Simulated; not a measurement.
# PtSnZr, a composed functional: a self-consistent calculation at fixed positions

Program: an electronic-structure code (development build), plane waves with its own PAW datasets. The cell is a known structure type with other elements put in, at an estimated volume. It was generated, and needn't be a real material.

## Input

Lengths are in Å, energies in eV and positions fractional. Keys for the starting density, mixing and convergence are left out.

```yaml
crystal:
  lattice:
    - [0.0, 3.142556, 3.142556]
    - [3.142556, 0.0, 3.142556]
    - [3.142556, 3.142556, 0.0]
  atoms:
    - { symbol: Pt, position: [0.5, 0.5, 0.5] }
    - { symbol: Sn, position: [0.0, 0.0, 0.0] }
    - { symbol: Zr, position: [0.25, 0.25, 0.25] }
kpoints:
  mp_grid: { grid: [5, 5, 5], shift: [0.0, 0.0, 0.0] }
magnetization:
  spin_polarized: false
scf:
  occupations: { method: gaussian, width: 0.0105 }
  lower_state_search: "off"
hamiltonian:
  pseudopotentials: { kind: paw }
  xc: { exchange: { rpw86: 0.5, rpbe: 0.5 }, correlation: pbe }
basis:
  ecutwfc: 420
```

## Result

- Free energy: -22829.3688 eV per cell, -7609.7896 eV per atom (its zero depends on the PAW datasets)
- Energy extrapolated to zero smearing: -22829.3683 eV per cell
- Valence electrons: 44
- k-points at the start of the run: 10
- Spin: not polarised

Electrons near each atom are the smooth valence density's integral over a sphere (radii in Å: Pt 1.40, Sn 1.40, Zr 1.40). The spheres may overlap, only waves up to 11 Å⁻¹ are summed, and the values aren't ionic charges.

| Atom | Electrons |
|---|---|
| Pt 1 | 17.07 |
| Sn 2 | 12.54 |
| Zr 3 | 10.41 |

Long-wave Fourier components of the smooth valence density, as its integral over the cell times exp(-iG·r), in electrons:

| h k l | d, Å | Re | Im |
|---|---|---|---|
| 0 1 0 | 3.629 | -3.20 | -7.18 |
| 1 0 0 | 3.629 | -3.20 | -7.18 |
| 0 0 1 | 3.629 | -3.20 | -7.18 |
| 1 1 1 | 3.629 | -3.20 | 7.18 |
| 0 1 1 | 3.143 | 13.5 | 0.00 |
| 1 0 1 | 3.143 | 13.5 | 0.00 |
| 1 1 0 | 3.143 | 13.5 | 0.00 |
| 0 1 -1 | 2.222 | 17.4 | 0.00 |
| 1 0 -1 | 2.222 | 17.4 | 0.00 |
| 1 2 1 | 2.222 | 17.4 | 0.00 |
| 1 -1 0 | 2.222 | 17.4 | 0.00 |
| 2 1 1 | 2.222 | 17.4 | 0.00 |
| 1 1 2 | 2.222 | 17.4 | 0.00 |
| 0 2 1 | 1.895 | -0.91 | 2.76 |

This state isn't known to be the ground state.
